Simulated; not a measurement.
# Ba2I2F2, r2SCAN: a self-consistent calculation at fixed positions

Program: an electronic-structure code (development build), plane waves with its own PAW datasets. The cell is strained, with displaced atoms. It was generated, and needn't be a real material. It carries a charge of +2 e.

## Input

Lengths are in Å, energies in eV and positions fractional. Keys for the starting density, mixing and convergence are left out.

```yaml
crystal:
  lattice:
    - [4.601762, -0.001173, 0.005597]
    - [-0.001173, 4.589423, 0.018685]
    - [0.009576, 0.031966, 7.845493]
  atoms:
    - { symbol: Ba, position: [0.218501, 0.328502, 0.214065] }
    - { symbol: Ba, position: [0.777533, 0.791259, 0.840418] }
    - { symbol: I, position: [0.275282, 0.286967, 0.68061] }
    - { symbol: I, position: [0.801947, 0.771166, 0.38968] }
    - { symbol: F, position: [0.754479, 0.242672, 0.030996] }
    - { symbol: F, position: [0.252662, 0.752165, 0.9593] }
kpoints:
  mp_grid: { grid: [4, 4, 3], shift: [0.0, 0.5, 0.5] }
magnetization:
  spin_polarized: false
scf:
  occupations: { method: cold, width: 0.0469 }
  lower_state_search: "off"
hamiltonian:
  pseudopotentials: { kind: paw }
  xc: r2scan
total_charge: 2
basis:
  ecutwfc: 500
```

## Result

- Free energy: -28628.7521 eV per cell, -4771.4587 eV per atom (its zero depends on the PAW datasets)
- Energy extrapolated to zero smearing: -28628.7522 eV per cell
- Valence electrons: 66
- k-points at the start of the run: 24
- Spin: not polarised

Electrons near each atom are the smooth valence density's integral over a sphere (radii in Å: Ba 1.40, I 1.40, F 0.96). The spheres may overlap, only waves up to 11 Å⁻¹ are summed, and the values aren't ionic charges.

| Atom | Electrons |
|---|---|
| Ba 1 | 7.25 |
| Ba 2 | 7.32 |
| I 3 | 14.80 |
| I 4 | 14.89 |
| F 5 | 6.66 |
| F 6 | 6.68 |

Long-wave Fourier components of the smooth valence density, as the integral over the cell of the density times exp(-iG·r), in electrons:

| h k l | d, Å | Re | Im |
|---|---|---|---|
| 0 0 1 | 7.845 | 1.18 | 3.50 |
| 1 0 0 | 4.602 | 4.45 | -0.36 |
| 0 1 0 | 4.589 | -2.18 | 0.81 |
| 0 1 1 | 3.975 | 7.62 | -2.87 |
| 1 0 1 | 3.974 | 10.5 | -6.71 |
| 1 0 -1 | 3.965 | -13.3 | 2.45 |
| 0 1 -1 | 3.947 | -6.66 | -2.62 |
| 0 0 2 | 3.923 | -1.09 | 5.75 |
| 1 -1 0 | 3.250 | 16.6 | 2.00 |
| 1 1 0 | 3.249 | -15.2 | 11.5 |
| 1 1 1 | 3.010 | 18.5 | -5.88 |
| 1 -1 -1 | 3.007 | -20.2 | -0.49 |
| 1 -1 1 | 2.999 | -20.2 | 4.99 |
| 0 1 2 | 2.994 | -23.3 | 13.6 |

This state isn't known to be the ground state.
